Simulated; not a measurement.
# S, r2SCAN: a self-consistent calculation at fixed positions

Program: an electronic-structure code (development build), plane waves with its own PAW datasets. The system is an isolated atom, molecule or cluster in a periodic box.

## Input

Lengths are in Å, energies in eV and positions fractional. Keys for the starting density, mixing and convergence are left out.

```yaml
crystal:
  lattice:
    - [11.122398, 0.0, 0.0]
    - [0.0, 10.987473, 0.0]
    - [0.0, 0.0, 8.304921]
  atoms:
    - { symbol: S, position: [0.915913, 0.304687, 0.702684] }
kpoints:
  mp_grid: { grid: [1, 1, 1], shift: [0.0, 0.0, 0.0] }
magnetization:
  spin_polarized: false
scf:
  occupations: { method: fermi_dirac, width: 0.063 }
  lower_state_search: "off"
hamiltonian:
  pseudopotentials: { kind: paw }
  xc: r2scan
basis:
  ecutwfc: 500
```

## Result

- Free energy: -901.5652 eV per cell, -901.5652 eV per atom (its zero depends on the PAW datasets)
- Energy extrapolated to zero smearing: -901.4449 eV per cell
- Valence electrons: 6
- k-points at the start of the run: 1
- Spin: not polarised

Electrons near each atom are the smooth valence density's integral over a sphere (radii in Å: S 1.32). The spheres may overlap, only waves up to 11 Å⁻¹ are summed, and the values aren't ionic charges.

| Atom | Electrons |
|---|---|
| S 1 | 4.69 |

Long-wave Fourier components of the smooth valence density, as its integral over the cell times exp(-iG·r), in electrons:

| h k l | d, Å | Re | Im |
|---|---|---|---|
| 1 0 0 | 11.122 | 4.84 | 2.83 |
| 0 1 0 | 10.988 | -1.89 | -5.27 |
| 0 0 1 | 8.305 | -1.56 | 5.09 |
| 1 1 0 | 7.817 | 0.96 | -5.15 |
| 1 -1 0 | 7.817 | -4.01 | 3.37 |
| 1 0 1 | 6.654 | -3.66 | 3.38 |
| 1 0 -1 | 6.654 | 1.14 | -4.85 |
| 0 1 1 | 6.625 | 4.97 | -0.23 |
| 0 1 -1 | 6.625 | -3.99 | 2.97 |
| 1 1 1 | 5.692 | 4.13 | 2.16 |
| 1 1 -1 | 5.692 | -4.63 | 0.52 |
| 1 -1 1 | 5.692 | -1.82 | -4.29 |
| 1 -1 -1 | 5.692 | 3.91 | 2.53 |
| 2 0 0 | 5.561 | 2.26 | 4.01 |

This state isn't known to be the ground state.
